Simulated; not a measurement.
# Cu2O4V2, PBEsol: a self-consistent calculation at fixed positions

Program: an electronic-structure code (development build), plane waves with its own PAW datasets. The cell is a known structure type with other elements put in, at an estimated volume. It was generated, and needn't be a real material.

## Input

Lengths are in Å, energies in eV and positions fractional. Keys for the starting density, mixing and convergence are left out.

```yaml
crystal:
  lattice:
    - [3.04890539, 0.0, 0.0]
    - [-1.52445269, 2.64043076, 0.0]
    - [0.0, 0.0, 11.68713077]
  atoms:
    - { symbol: Cu, position: [0.3333, 0.6667, 0.25] }
    - { symbol: Cu, position: [0.6666, 0.3333, 0.75] }
    - { symbol: O, position: [0.3333, 0.6667, 0.0881] }
    - { symbol: O, position: [0.6666, 0.3333, 0.5881] }
    - { symbol: O, position: [0.3333, 0.6667, 0.4119] }
    - { symbol: O, position: [0.6667, 0.3334, 0.9119] }
    - { symbol: V, position: [0.0, 0.0, 0.0] }
    - { symbol: V, position: [0.0, 0.0, 0.5] }
kpoints:
  mp_grid: { grid: [7, 7, 2], shift: [0.0, 0.0, 0.0] }
magnetization:
  spin_polarized: false
scf:
  occupations: { method: fermi_dirac }
  lower_state_search: "off"
hamiltonian:
  pseudopotentials: { kind: paw }
  xc: pbesol
basis:
  ecutwfc: 420
```

## Result

- Free energy: -21193.0665 eV per cell, -2649.1333 eV per atom (its zero depends on the PAW datasets)
- Energy extrapolated to zero smearing: -21192.9350 eV per cell
- Valence electrons: 88
- k-points at the start of the run: 50
- Spin: not polarised

Electrons near each atom are the smooth valence density's integral over a sphere (radii in Å: Cu 1.40, O 0.95, V 1.40). The spheres may overlap, only waves up to 11 Å⁻¹ are summed, and the values aren't ionic charges.

| Atom | Electrons |
|---|---|
| Cu 1 | 18.71 |
| Cu 2 | 18.71 |
| O 3 | 5.69 |
| O 4 | 5.69 |
| O 5 | 5.69 |
| O 6 | 5.69 |
| V 7 | 12.66 |
| V 8 | 12.66 |

Long-wave Fourier components of the smooth valence density, as its integral over the cell times exp(-iG·r), in electrons:

| h k l | d, Å | Re | Im |
|---|---|---|---|
| 0 0 2 | 5.844 | -2.63 | 0.00 |
| 0 0 4 | 2.922 | 34.5 | 0.00 |
| 0 1 0 | 2.640 | -6.69 | 0.00 |
| 1 0 0 | 2.640 | -6.70 | -0.01 |
| 1 -1 0 | 2.640 | -6.70 | -0.01 |
| 0 1 1 | 2.575 | 30.5 | 0.00 |
| 0 1 -1 | 2.575 | -30.5 | 0.00 |
| 1 0 1 | 2.575 | -30.5 | -0.01 |
| 1 0 -1 | 2.575 | 30.5 | 0.01 |
| 1 -1 1 | 2.575 | 30.5 | 0.01 |
| 1 -1 -1 | 2.575 | -30.5 | -0.01 |
| 0 1 2 | 2.406 | 23.4 | 0.00 |
| 0 1 -2 | 2.406 | 23.4 | 0.00 |
| 1 0 2 | 2.406 | 23.4 | 0.01 |

This state isn't known to be the ground state.
